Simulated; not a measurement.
# Au2Ge4La2, r2SCAN: a self-consistent calculation at fixed positions

Program: an electronic-structure code (development build), plane waves with its own PAW datasets. The cell is a known structure type with other elements put in, at an estimated volume. It was generated, and needn't be a real material.

## Input

Lengths are in Å, energies in eV and positions fractional. Keys for the starting density, mixing and convergence are left out.

```yaml
crystal:
  lattice:
    - [4.085315, 0.0, 0.0]
    - [0.0, 4.085315, 0.0]
    - [0.0, 0.0, 9.607305]
  atoms:
    - { symbol: Au, position: [0.75, 0.25, 0.0] }
    - { symbol: Au, position: [0.25, 0.75, 0.0] }
    - { symbol: Ge, position: [0.25, 0.25, 0.1694] }
    - { symbol: Ge, position: [0.75, 0.75, 0.8306] }
    - { symbol: La, position: [0.25, 0.25, 0.75315] }
    - { symbol: La, position: [0.75, 0.75, 0.24685] }
    - { symbol: Ge, position: [0.75, 0.25, 0.5] }
    - { symbol: Ge, position: [0.25, 0.75, 0.5] }
kpoints:
  mp_grid: { grid: [5, 5, 2], shift: [0.5, 0.5, 0.5] }
magnetization:
  spin_polarized: false
scf:
  occupations: { method: fermi_dirac }
  lower_state_search: "off"
hamiltonian:
  pseudopotentials: { kind: paw }
  xc: r2scan
basis:
  ecutwfc: 500
```

## Result

- Free energy: -56070.6686 eV per cell, -7008.8336 eV per atom (its zero depends on the PAW datasets)
- Energy extrapolated to zero smearing: -56070.5904 eV per cell
- Valence electrons: 116
- k-points at the start of the run: 6
- Spin: not polarised

Electrons near each atom are the smooth valence density's integral over a sphere (radii in Å: Au 1.40, Ge 1.40, La 1.40). The spheres may overlap, only waves up to 11 Å⁻¹ are summed, and the values aren't ionic charges.

| Atom | Electrons |
|---|---|
| Au 1 | 18.20 |
| Au 2 | 18.20 |
| Ge 3 | 13.24 |
| Ge 4 | 13.24 |
| La 5 | 8.37 |
| La 6 | 8.37 |
| Ge 7 | 12.80 |
| Ge 8 | 12.80 |

Long-wave Fourier components of the smooth valence density, as its integral over the cell times exp(-iG·r), in electrons:

| h k l | d, Å | Re | Im |
|---|---|---|---|
| 0 0 1 | 9.607 | 22.6 | 0.00 |
| 0 0 2 | 4.804 | 27.9 | 0.00 |
| 0 1 1 | 3.760 | -7.91 | 0.00 |
| 0 1 -1 | 3.760 | 7.91 | 0.00 |
| 1 0 1 | 3.760 | -7.91 | 0.00 |
| 1 0 -1 | 3.760 | 7.91 | 0.00 |
| 0 0 3 | 3.202 | -15.9 | 0.00 |
| 0 1 2 | 3.112 | -16.3 | 0.00 |
| 0 1 -2 | 3.112 | 16.3 | 0.00 |
| 1 0 2 | 3.112 | -16.3 | 0.00 |
| 1 0 -2 | 3.112 | 16.3 | 0.00 |
| 1 1 0 | 2.889 | 15.3 | 0.00 |
| 1 -1 0 | 2.889 | -15.3 | 0.00 |
| 1 1 1 | 2.766 | -5.73 | 0.00 |

This state isn't known to be the ground state.
